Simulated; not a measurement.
# O3Ta3N3, ωPBEh: a self-consistent calculation at fixed positions

Program: an electronic-structure code (development build), plane waves with its own PAW datasets. The cell is strained, with displaced atoms. It was generated, and needn't be a real material.

## Input

Lengths are in Å, energies in eV and positions fractional. Keys for the starting density, mixing and convergence are left out.

```yaml
crystal:
  lattice:
    - [7.199541, 0.051919, 0.046176]
    - [-3.554807, 6.297431, 0.004557]
    - [0.02552, 0.017642, 4.011609]
  atoms:
    - { symbol: O, position: [0.994895, 0.0043, 0.548853] }
    - { symbol: Ta, position: [0.979026, 0.973186, 0.033629] }
    - { symbol: O, position: [0.332805, 0.660553, 0.497287] }
    - { symbol: O, position: [0.684096, 0.348945, 0.511297] }
    - { symbol: Ta, position: [0.326718, 0.663855, 0.011624] }
    - { symbol: Ta, position: [0.669194, 0.335996, 0.013566] }
    - { symbol: "N", position: [0.499133, 0.999913, 0.997933] }
    - { symbol: "N", position: [0.510317, 0.51148, 0.967139] }
    - { symbol: "N", position: [0.011229, 0.510849, 0.010932] }
kpoints:
  mp_grid: { grid: [2, 2, 3], shift: [0, 0, 0] }
magnetization:
  spin_polarized: false
scf:
  occupations: { method: fermi_dirac }
hamiltonian:
  pseudopotentials: { kind: paw }
  xc: wpbeh
basis:
  ecutwfc: 420
```

## Result

The hybrid ran on the mesh above. Its free energy and density were then corrected to a 3×3×5 mesh, by adding the change that a PBE run showed between the two meshes.

- Free energy: -32619.4644 eV per cell, -3624.3849 eV per atom (its zero depends on the PAW datasets)
- Valence electrons: 72
- k-points at the start of the run: 8
- Spin: not polarised

Electrons near each atom are the smooth valence density's integral over a sphere (radii in Å: O 0.95, Ta 1.40, N 1.02). The spheres may overlap, only waves up to 11 Å⁻¹ are summed, and the values aren't ionic charges.

| Atom | Electrons |
|---|---|
| O 1 | 5.70 |
| Ta 2 | 10.70 |
| O 3 | 5.70 |
| O 4 | 5.70 |
| Ta 5 | 11.40 |
| Ta 6 | 11.20 |
| N 7 | 4.64 |
| N 8 | 4.68 |
| N 9 | 4.73 |

Long-wave Fourier components of the smooth valence density, as its integral over the cell times exp(-iG·r), in electrons:

| h k l | d, Å | Re | Im |
|---|---|---|---|
| 0 1 0 | 6.323 | -5.99 | 2.49 |
| 1 0 0 | 6.295 | -3.91 | 1.64 |
| 1 -1 0 | 6.218 | -5.04 | -0.01 |
| 0 0 1 | 4.011 | 21.2 | -0.52 |
| 1 1 0 | 3.660 | 33.5 | 1.66 |
| 1 -2 0 | 3.615 | 33.6 | -0.93 |
| 2 -1 0 | 3.599 | 33.5 | 1.37 |
| 1 0 1 | 3.407 | -4.03 | -0.18 |
| 0 1 1 | 3.400 | -2.78 | 1.74 |
| 1 -1 1 | 3.381 | -3.80 | 0.71 |
| 0 1 -1 | 3.374 | -3.84 | 1.72 |
| 1 -1 -1 | 3.361 | -4.09 | -2.15 |
| 1 0 -1 | 3.359 | -3.48 | 1.00 |
| 0 2 0 | 3.161 | 12.0 | 1.14 |

This state isn't known to be the ground state.
